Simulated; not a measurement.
# Cu10S13Sn4, PBE: a self-consistent calculation at fixed positions

Program: an electronic-structure code (development build), plane waves with its own PAW datasets. The cell is a crystal's, with a point defect. It was generated, and needn't be a real material.

## Input

Lengths are in Å, energies in eV and positions fractional. Keys for the starting density, mixing and convergence are left out.

```yaml
crystal:
  lattice:
    - [4.869608, 2.729255, 8.687937]
    - [6.163449, -2.736528, -0.043312]
    - [1.212972, 5.299708, -8.63641]
  atoms:
    - { symbol: Cu, position: [0.386053, 0.613252, 0.879127], spin: 1.0 }
    - { symbol: Cu, position: [0.862336, 0.110943, 0.373698], spin: 1.0 }
    - { symbol: Cu, position: [0.154639, 0.143414, 0.255885], spin: 1.0 }
    - { symbol: Cu, position: [0.661119, 0.63371, 0.728258], spin: 1.0 }
    - { symbol: Cu, position: [0.095742, 0.606944, 0.996958], spin: 1.0 }
    - { symbol: Cu, position: [0.583618, 0.130766, 0.523913], spin: 1.0 }
    - { symbol: Cu, position: [0.318384, 0.130489, 0.665835], spin: 1.0 }
    - { symbol: Cu, position: [0.835308, 0.603424, 0.199091], spin: 1.0 }
    - { symbol: Cu, position: [0.446923, 0.084905, 0.085156], spin: 1.0 }
    - { symbol: Cu, position: [0.954679, 0.632658, 0.600706], spin: 1.0 }
    - { symbol: S, position: [0.460807, 0.26735, 0.862016] }
    - { symbol: S, position: [0.942302, 0.75259, 0.393191] }
    - { symbol: S, position: [0.005541, 0.292092, 0.575143] }
    - { symbol: S, position: [0.522854, 0.736286, 0.087153] }
    - { symbol: S, position: [0.245109, 0.733599, 0.241219] }
    - { symbol: S, position: [0.400842, 0.737495, 0.672937] }
    - { symbol: S, position: [0.908355, 0.237466, 0.1909] }
    - { symbol: S, position: [0.13045, 0.704461, 0.842726] }
    - { symbol: S, position: [0.60587, 0.237111, 0.324701] }
    - { symbol: S, position: [0.321744, 0.199319, 0.474418] }
    - { symbol: S, position: [0.839114, 0.753196, 0.974857] }
    - { symbol: S, position: [0.175069, 0.267314, 0.04409] }
    - { symbol: S, position: [0.6967, 0.717042, 0.545219] }
    - { symbol: Sn, position: [0.243205, 0.628853, 0.444419] }
    - { symbol: Sn, position: [0.733376, 0.102953, 0.971134] }
    - { symbol: Sn, position: [0.024763, 0.066511, 0.801666] }
    - { symbol: Sn, position: [0.533015, 0.623969, 0.3423] }
kpoints:
  mp_grid: { grid: [2, 3, 2], shift: [0.0, 0.0, 0.5] }
magnetization:
  spin_polarized: true
scf:
  occupations: { method: fermi_dirac }
hamiltonian:
  pseudopotentials: { kind: paw }
  xc: pbe
total_charge: -1
basis:
  ecutwfc: 420
```

## Result

- Free energy: -102069.4340 eV per cell, -3780.3494 eV per atom (its zero depends on the PAW datasets)
- Energy extrapolated to zero smearing: -102069.3115 eV per cell
- Valence electrons: 325
- k-points at the start of the run: 6
- Spin: collinear, with every site's spin moment under 0.01 μB

Electrons near each atom are the smooth valence density's integral over a sphere (radii in Å: Cu 1.40, S 1.32, Sn 1.40). The spheres may overlap, only waves up to 11 Å⁻¹ are summed, and the values aren't ionic charges.

| Atom | Electrons |
|---|---|
| Cu 1 | 18.88 |
| Cu 2 | 18.69 |
| Cu 3 | 18.87 |
| Cu 4 | 18.49 |
| Cu 5 | 19.09 |
| Cu 6 | 18.30 |
| Cu 7 | 18.90 |
| Cu 8 | 18.70 |
| Cu 9 | 18.40 |
| Cu 10 | 18.86 |
| S 11 | 5.57 |
| S 12 | 5.56 |
| S 13 | 5.32 |
| S 14 | 5.44 |
| S 15 | 5.51 |
| S 16 | 5.50 |
| S 17 | 5.53 |
| S 18 | 5.78 |
| S 19 | 5.38 |
| S 20 | 5.63 |
| S 21 | 5.45 |
| S 22 | 5.37 |
| S 23 | 5.72 |
| Sn 24 | 12.43 |
| Sn 25 | 12.51 |
| Sn 26 | 12.20 |
| Sn 27 | 12.56 |

Long-wave Fourier components of the smooth valence density, as its integral over the cell times exp(-iG·r), in electrons:

| h k l | d, Å | Re | Im |
|---|---|---|---|
| 0 0 1 | 8.694 | -8.01 | -3.78 |
| 1 0 -1 | 8.679 | -11.8 | 1.61 |
| 1 0 0 | 8.379 | 0.16 | -5.05 |
| 0 1 0 | 6.370 | -1.01 | 9.34 |
| 1 1 0 | 6.077 | -24.5 | 6.41 |
| 1 1 -1 | 5.856 | 8.82 | 7.57 |
| 0 1 1 | 5.359 | -29.3 | -0.16 |
| 1 0 -2 | 5.079 | -13.1 | -3.64 |
| 0 1 -1 | 4.943 | 12.7 | 24.3 |
| 1 0 1 | 4.899 | 10.4 | -33.9 |
| 2 0 -1 | 4.891 | -0.34 | -11.6 |
| 2 1 -1 | 4.668 | 13.0 | -7.00 |
| 1 -1 -1 | 4.628 | -15.2 | -0.20 |
| 1 -1 0 | 4.441 | -0.50 | -12.7 |

This state isn't known to be the ground state.
